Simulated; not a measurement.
# K2SnCl6, B3LYP: a self-consistent calculation at fixed positions

Program: an electronic-structure code (development build), plane waves with its own PAW datasets. The cell matches entry 1010077 of the Crystallography Open Database, at 0.972 times its volume per atom.

## Input

Lengths are in Å, energies in eV and positions fractional. Keys for the starting density, mixing and convergence are left out.

```yaml
crystal:
  lattice:
    - [0.0, 4.932297, 4.932297]
    - [4.932297, 0.0, 4.932297]
    - [4.932297, 4.932297, 0.0]
  atoms:
    - { symbol: K, position: [0.25, 0.25, 0.25] }
    - { symbol: K, position: [0.75, 0.75, 0.75] }
    - { symbol: Sn, position: [0.0, 0.0, 0.0] }
    - { symbol: Cl, position: [0.755, 0.245, 0.245] }
    - { symbol: Cl, position: [0.245, 0.755, 0.245] }
    - { symbol: Cl, position: [0.245, 0.755, 0.755] }
    - { symbol: Cl, position: [0.755, 0.245, 0.755] }
    - { symbol: Cl, position: [0.245, 0.245, 0.755] }
    - { symbol: Cl, position: [0.755, 0.755, 0.245] }
kpoints:
  mp_grid: { grid: [2, 2, 2], shift: [0, 0, 0] }
magnetization:
  spin_polarized: false
scf:
  occupations: { method: fermi_dirac }
hamiltonian:
  pseudopotentials: { kind: paw }
  xc: b3lyp
basis:
  ecutwfc: 420
```

## Result

The hybrid ran on the mesh above. Its free energy and density were then corrected to a 3×3×3 mesh, by adding the change that a BLYP run showed between the two meshes.

- Free energy: -15649.2317 eV per cell, -1738.8035 eV per atom (its zero depends on the PAW datasets)
- Valence electrons: 74
- k-points at the start of the run: 3
- Spin: not polarised

Electrons near each atom are the smooth valence density's integral over a sphere (radii in Å: K 1.40, Sn 1.40, Cl 1.28). The spheres may overlap, only waves up to 11 Å⁻¹ are summed, and the values aren't ionic charges.

| Atom | Electrons |
|---|---|
| K 1 | 7.79 |
| K 2 | 7.79 |
| Sn 3 | 12.34 |
| Cl 4 | 6.26 |
| Cl 5 | 6.26 |
| Cl 6 | 6.26 |
| Cl 7 | 6.26 |
| Cl 8 | 6.26 |
| Cl 9 | 6.26 |

Long-wave Fourier components of the smooth valence density, as its integral over the cell times exp(-iG·r), in electrons:

| h k l | d, Å | Re | Im |
|---|---|---|---|
| 0 0 1 | 5.695 | 12.6 | 0.00 |
| 0 1 0 | 5.695 | 12.6 | 0.00 |
| 1 0 0 | 5.695 | 12.6 | 0.00 |
| 1 1 1 | 5.695 | 12.6 | 0.00 |
| 0 1 1 | 4.932 | 8.05 | 0.00 |
| 1 0 1 | 4.932 | 8.05 | 0.00 |
| 1 1 0 | 4.932 | 8.05 | 0.00 |
| 0 1 -1 | 3.488 | 11.8 | 0.00 |
| 1 0 -1 | 3.488 | 11.8 | 0.00 |
| 1 1 2 | 3.488 | 11.8 | 0.00 |
| 1 -1 0 | 3.488 | 11.8 | 0.00 |
| 1 2 1 | 3.488 | 11.8 | 0.00 |
| 2 1 1 | 3.488 | 11.8 | 0.00 |
| 0 1 2 | 2.974 | 7.76 | 0.00 |

This state isn't known to be the ground state.
